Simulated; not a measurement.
# Mo4Ge4Co4, r2SCAN: a self-consistent calculation at fixed positions

Program: an electronic-structure code (development build), plane waves with its own PAW datasets. The cell is a known structure type with other elements put in, then strained and with its atoms displaced. It was generated, and needn't be a real material.

## Input

Lengths are in Å, energies in eV and positions fractional. Keys for the starting density, mixing and convergence are left out.

```yaml
crystal:
  lattice:
    - [6.294907, -0.01128, 0.019563]
    - [-0.006351, 3.524513, -0.017028]
    - [0.022606, -0.034952, 7.225542]
  atoms:
    - { symbol: Mo, position: [0.033773, 0.260392, 0.176229] }
    - { symbol: Mo, position: [0.491782, 0.796184, 0.64373] }
    - { symbol: Mo, position: [0.525901, 0.308812, 0.330827] }
    - { symbol: Mo, position: [0.979557, 0.76122, 0.826708] }
    - { symbol: Ge, position: [0.279324, 0.266309, 0.847282] }
    - { symbol: Ge, position: [0.212898, 0.71807, 0.339493] }
    - { symbol: Ge, position: [0.769083, 0.195088, 0.645286] }
    - { symbol: Ge, position: [0.710981, 0.753445, 0.145386] }
    - { symbol: Co, position: [0.174933, 0.198943, 0.572217] }
    - { symbol: Co, position: [0.349557, 0.753294, 0.026279] }
    - { symbol: Co, position: [0.663006, 0.289506, 0.915365] }
    - { symbol: Co, position: [0.854951, 0.753459, 0.431151] }
kpoints:
  mp_grid: { grid: [3, 5, 3], shift: [0.5, 0.5, 0.5] }
magnetization:
  spin_polarized: false
scf:
  occupations: { method: gaussian, width: 0.2186 }
  lower_state_search: "off"
hamiltonian:
  pseudopotentials: { kind: paw }
  xc: r2scan
basis:
  ecutwfc: 500
```

## Result

- Free energy: -57605.4477 eV per cell, -4800.4540 eV per atom (its zero depends on the PAW datasets)
- Energy extrapolated to zero smearing: -57605.3247 eV per cell
- Valence electrons: 180
- k-points at the start of the run: 23
- Spin: not polarised

Electrons near each atom are the smooth valence density's integral over a sphere (radii in Å: Mo 1.40, Ge 1.40, Co 1.39). The spheres may overlap, only waves up to 11 Å⁻¹ are summed, and the values aren't ionic charges.

| Atom | Electrons |
|---|---|
| Mo 1 | 12.69 |
| Mo 2 | 12.83 |
| Mo 3 | 12.77 |
| Mo 4 | 12.68 |
| Ge 5 | 13.98 |
| Ge 6 | 13.83 |
| Ge 7 | 14.15 |
| Ge 8 | 13.66 |
| Co 9 | 17.23 |
| Co 10 | 17.18 |
| Co 11 | 17.24 |
| Co 12 | 17.20 |

Long-wave Fourier components of the smooth valence density, as its integral over the cell times exp(-iG·r), in electrons:

| h k l | d, Å | Re | Im |
|---|---|---|---|
| 0 0 1 | 7.225 | -1.24 | 4.25 |
| 1 0 0 | 6.295 | -1.75 | -0.47 |
| 1 0 1 | 4.761 | -12.9 | -4.51 |
| 1 0 -1 | 4.732 | -14.1 | 1.86 |
| 0 0 2 | 3.613 | 5.90 | 5.34 |
| 0 1 0 | 3.524 | 1.51 | 1.78 |
| 0 1 -1 | 3.180 | -31.9 | -7.75 |
| 0 1 1 | 3.156 | 16.1 | 10.0 |
| 2 0 0 | 3.147 | -26.8 | -3.44 |
| 1 0 2 | 3.142 | -1.96 | -1.79 |
| 1 0 -2 | 3.125 | -8.01 | -3.47 |
| 1 -1 0 | 3.080 | 5.86 | -1.89 |
| 1 1 0 | 3.071 | 2.55 | 1.36 |
| 2 0 1 | 2.892 | -2.92 | -4.41 |

This state isn't known to be the ground state.
